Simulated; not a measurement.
# Si2Ag2Sc, a composed functional: a self-consistent calculation at fixed positions

Program: an electronic-structure code (development build), plane waves with its own PAW datasets. The cell is a known structure type with other elements put in, then strained and with its atoms displaced. It was generated, and needn't be a real material.

## Input

Lengths are in Å, energies in eV and positions fractional. Keys for the starting density, mixing and convergence are left out.

```yaml
crystal:
  lattice:
    - [0.103076, 4.114206, 0.043762]
    - [4.018145, 0.103076, 0.005125]
    - [2.054106, 2.053108, -5.268021]
  atoms:
    - { symbol: Si, position: [0.39446, 0.337295, 0.269612] }
    - { symbol: Si, position: [0.625644, 0.634813, 0.749937] }
    - { symbol: Ag, position: [0.737609, 0.219663, 0.52951] }
    - { symbol: Ag, position: [0.252774, 0.774113, 0.474693] }
    - { symbol: Sc, position: [0.971793, 0.997031, 0.01723] }
kpoints:
  mp_grid: { grid: [5, 5, 4], shift: [0.0, 0.0, 0.0] }
magnetization:
  spin_polarized: false
scf:
  occupations: { method: tetrahedron }
  lower_state_search: "off"
hamiltonian:
  pseudopotentials: { kind: paw }
  xc: { exchange: { rpw86: 0.46, slater: 0.54 }, correlation: vwn5 }
basis:
  ecutwfc: 420
```

## Result

- Free energy: -18526.0253 eV per cell, -3705.2051 eV per atom (its zero depends on the PAW datasets)
- Valence electrons: 57
- k-points at the start of the run: 51
- Spin: not polarised

Electrons near each atom are the smooth valence density's integral over a sphere (radii in Å: Si 1.40, Ag 1.40, Sc 1.40). The spheres may overlap, only waves up to 11 Å⁻¹ are summed, and the values aren't ionic charges.

| Atom | Electrons |
|---|---|
| Si 1 | 3.84 |
| Si 2 | 3.66 |
| Ag 3 | 18.60 |
| Ag 4 | 18.61 |
| Sc 5 | 9.38 |

Long-wave Fourier components of the smooth valence density, as its integral over the cell times exp(-iG·r), in electrons:

| h k l | d, Å | Re | Im |
|---|---|---|---|
| 0 0 1 | 5.292 | -23.9 | -0.52 |
| 1 0 0 | 3.858 | 3.21 | 1.50 |
| 1 0 1 | 3.804 | 1.59 | 0.76 |
| 0 1 0 | 3.756 | 10.2 | 0.04 |
| 0 1 1 | 3.751 | 4.63 | -0.75 |
| 1 1 1 | 2.947 | -16.6 | -0.45 |
| 1 -1 0 | 2.802 | -16.3 | 0.40 |
| 1 0 -1 | 2.705 | 11.7 | 1.86 |
| 0 1 -1 | 2.652 | -0.91 | 0.65 |
| 1 0 2 | 2.649 | 13.5 | -0.41 |
| 0 1 2 | 2.648 | 2.54 | -1.12 |
| 0 0 2 | 2.646 | 25.4 | -1.60 |
| 1 1 0 | 2.593 | 27.1 | 2.17 |
| 1 1 2 | 2.557 | 27.3 | 0.40 |

This state isn't known to be the ground state.
